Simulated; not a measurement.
# Ta5As4, PBE: a self-consistent calculation at fixed positions

Program: an electronic-structure code (development build), plane waves with its own PAW datasets. The cell is a slab in vacuum. It was generated, and needn't be a real material.

## Input

Lengths are in Å, energies in eV and positions fractional. Keys for the starting density, mixing and convergence are left out.

```yaml
crystal:
  lattice:
    - [7.302057, 0.0, 0.0]
    - [1.30182, 8.739464, 0.0]
    - [0.0, 0.0, 12.069552]
  atoms:
    - { symbol: Ta, position: [0.950699, 0.799427, 0.16894] }
    - { symbol: As, position: [0.306039, 0.146742, 0.074936] }
    - { symbol: As, position: [0.730762, 0.288596, 0.045796] }
    - { symbol: As, position: [0.643964, 0.673023, 0.053147] }
    - { symbol: As, position: [0.196769, 0.577288, 0.083847] }
    - { symbol: Ta, position: [0.656069, 0.020679, 0.058321] }
    - { symbol: Ta, position: [0.868734, 0.500811, 0.171637] }
    - { symbol: Ta, position: [0.299992, 0.883567, 0.099411] }
    - { symbol: Ta, position: [0.999604, 0.165226, 0.171873] }
kpoints:
  mp_grid: { grid: [3, 2, 1], shift: [0.0, 0.0, 0.0] }
magnetization:
  spin_polarized: false
scf:
  occupations: { method: fermi_dirac }
  lower_state_search: "off"
hamiltonian:
  pseudopotentials: { kind: paw }
  xc: pbe
basis:
  ecutwfc: 420
```

## Result

- Free energy: -69072.6654 eV per cell, -7674.7406 eV per atom (its zero depends on the PAW datasets)
- Energy extrapolated to zero smearing: -69072.4330 eV per cell
- Valence electrons: 125
- k-points at the start of the run: 4
- Spin: not polarised

Electrons near each atom are the smooth valence density's integral over a sphere (radii in Å: Ta 1.40, As 1.40). The spheres may overlap, only waves up to 11 Å⁻¹ are summed, and the values aren't ionic charges.

| Atom | Electrons |
|---|---|
| Ta 1 | 10.97 |
| As 2 | 14.34 |
| As 3 | 14.11 |
| As 4 | 13.94 |
| As 5 | 13.87 |
| Ta 6 | 10.93 |
| Ta 7 | 11.01 |
| Ta 8 | 11.02 |
| Ta 9 | 10.95 |

Long-wave Fourier components of the smooth valence density, as its integral over the cell times exp(-iG·r), in electrons:

| h k l | d, Å | Re | Im |
|---|---|---|---|
| 0 0 1 | 12.070 | 92.6 | -67.0 |
| 0 1 0 | 8.739 | 4.25 | 1.59 |
| 1 0 0 | 7.222 | 9.51 | 8.82 |
| 0 1 1 | 7.079 | 7.07 | -1.89 |
| 0 1 -1 | 7.079 | 0.66 | 1.58 |
| 1 0 1 | 6.197 | -2.09 | -11.7 |
| 1 0 -1 | 6.197 | -6.43 | 23.6 |
| 0 0 2 | 6.035 | 30.2 | -82.5 |
| 1 1 0 | 6.020 | -5.25 | -10.9 |
| 1 1 1 | 5.387 | -10.7 | -3.21 |
| 1 1 -1 | 5.387 | 3.23 | -10.3 |
| 1 -1 0 | 5.204 | -13.0 | -8.78 |
| 0 1 2 | 4.966 | 5.82 | -7.02 |
| 0 1 -2 | 4.966 | -1.29 | -0.45 |

This state isn't known to be the ground state.
